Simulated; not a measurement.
# AlH3, r2SCAN: a self-consistent calculation at fixed positions

Program: an electronic-structure code (development build), plane waves with its own PAW datasets. The system is an isolated atom, molecule or cluster in a periodic box.

## Input

Lengths are in Å, energies in eV and positions fractional. Keys for the starting density, mixing and convergence are left out.

```yaml
crystal:
  lattice:
    - [14.078688, 0.0, 0.0]
    - [0.0, 13.453301, 0.0]
    - [0.0, 0.0, 13.613679]
  atoms:
    - { symbol: Al, position: [0.487076638, 0.518041823, 0.504370161] }
    - { symbol: H, position: [0.583099979, 0.550396165, 0.51257661] }
    - { symbol: H, position: [0.451918512, 0.43627995, 0.568859722] }
    - { symbol: H, position: [0.416900021, 0.56372005, 0.431140278] }
kpoints:
  mp_grid: { grid: [1, 1, 1], shift: [0.0, 0.0, 0.0] }
magnetization:
  spin_polarized: false
scf:
  occupations: { method: fermi_dirac, width: 0.0695 }
  lower_state_search: "off"
hamiltonian:
  pseudopotentials: { kind: paw }
  xc: r2scan
basis:
  ecutwfc: 500
```

## Result

- Free energy: -586.5253 eV per cell, -146.6313 eV per atom (its zero depends on the PAW datasets)
- Energy extrapolated to zero smearing: -586.5253 eV per cell
- Valence electrons: 6
- k-points at the start of the run: 1
- Spin: not polarised

Electrons near each atom are the smooth valence density's integral over a sphere (radii in Å: Al 1.40, H 0.66). The spheres may overlap, only waves up to 11 Å⁻¹ are summed, and the values aren't ionic charges.

| Atom | Electrons |
|---|---|
| Al 1 | 2.59 |
| H 2 | 0.77 |
| H 3 | 0.74 |
| H 4 | 0.72 |

Long-wave Fourier components of the smooth valence density, as its integral over the cell times exp(-iG·r), in electrons:

| h k l | d, Å | Re | Im |
|---|---|---|---|
| 1 0 0 | 14.079 | -5.37 | -0.54 |
| 0 0 1 | 13.614 | -5.53 | 0.15 |
| 0 1 0 | 13.453 | -5.49 | 0.61 |
| 1 0 1 | 9.787 | 4.79 | 0.25 |
| 1 0 -1 | 9.787 | 5.11 | 0.61 |
| 1 1 0 | 9.726 | 4.83 | -0.03 |
| 1 -1 0 | 9.726 | 5.01 | 0.97 |
| 0 1 1 | 9.569 | 5.46 | -0.74 |
| 0 1 -1 | 9.569 | 4.67 | -0.44 |
| 1 1 1 | 7.914 | -4.66 | 0.11 |
| 1 1 -1 | 7.914 | -4.22 | 0.10 |
| 1 -1 1 | 7.914 | -4.13 | -0.52 |
| 1 -1 -1 | 7.914 | -5.14 | -1.20 |
| 2 0 0 | 7.039 | 3.76 | 0.93 |

This state isn't known to be the ground state.
